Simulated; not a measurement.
# BrH3Ba2, r2SCAN: a self-consistent calculation at fixed positions

Program: an electronic-structure code (development build), plane waves with its own PAW datasets. The cell matches entry 7222777 of the Crystallography Open Database, at 0.969 times its volume per atom.

## Input

Lengths are in Å, energies in eV and positions fractional. Keys for the starting density, mixing and convergence are left out.

```yaml
crystal:
  lattice:
    - [4.40263111, 0.0, 0.0]
    - [-2.20131556, 3.81279016, 0.0]
    - [0.0, 0.0, 7.46583008]
  atoms:
    - { symbol: Br, position: [0.0, 0.0, 0.5] }
    - { symbol: H, position: [0.3333, 0.6667, 0.1455] }
    - { symbol: H, position: [0.6667, 0.3333, 0.8545] }
    - { symbol: H, position: [0.0, 0.0, 0.0] }
    - { symbol: Ba, position: [0.3333, 0.6667, 0.80057] }
    - { symbol: Ba, position: [0.6667, 0.3333, 0.19943] }
kpoints:
  mp_grid: { grid: [5, 5, 3], shift: [0.0, 0.0, 0.0] }
magnetization:
  spin_polarized: false
scf:
  occupations: { method: fermi_dirac }
  lower_state_search: "off"
hamiltonian:
  pseudopotentials: { kind: paw }
  xc: r2scan
basis:
  ecutwfc: 500
```

## Result

- Free energy: -14776.5515 eV per cell, -2462.7586 eV per atom (its zero depends on the PAW datasets)
- Energy extrapolated to zero smearing: -14776.5515 eV per cell
- Valence electrons: 30
- k-points at the start of the run: 24
- Spin: not polarised

Electrons near each atom are the smooth valence density's integral over a sphere (radii in Å: Br 1.40, H 0.66, Ba 1.40). The spheres may overlap, only waves up to 11 Å⁻¹ are summed, and the values aren't ionic charges.

| Atom | Electrons |
|---|---|
| Br 1 | 6.15 |
| H 2 | 0.67 |
| H 3 | 0.67 |
| H 4 | 0.61 |
| Ba 5 | 7.36 |
| Ba 6 | 7.36 |

Long-wave Fourier components of the smooth valence density, as its integral over the cell times exp(-iG·r), in electrons:

| h k l | d, Å | Re | Im |
|---|---|---|---|
| 0 0 1 | 7.466 | 1.30 | 0.00 |
| 1 -1 0 | 3.813 | -0.81 | 0.00 |
| 0 1 0 | 3.813 | -0.80 | 0.00 |
| 1 0 0 | 3.813 | -0.80 | 0.00 |
| 0 0 2 | 3.733 | -3.28 | 0.00 |
| 1 -1 1 | 3.396 | -10.2 | 0.00 |
| 1 -1 -1 | 3.396 | 1.12 | 0.00 |
| 0 1 1 | 3.396 | -10.2 | 0.00 |
| 0 1 -1 | 3.396 | 1.12 | 0.00 |
| 1 0 1 | 3.396 | 1.12 | 0.00 |
| 1 0 -1 | 3.396 | -10.2 | 0.00 |
| 1 -1 2 | 2.667 | 3.91 | 0.00 |
| 1 -1 -2 | 2.667 | 6.83 | 0.00 |
| 0 1 2 | 2.667 | 3.91 | 0.00 |

This state isn't known to be the ground state.
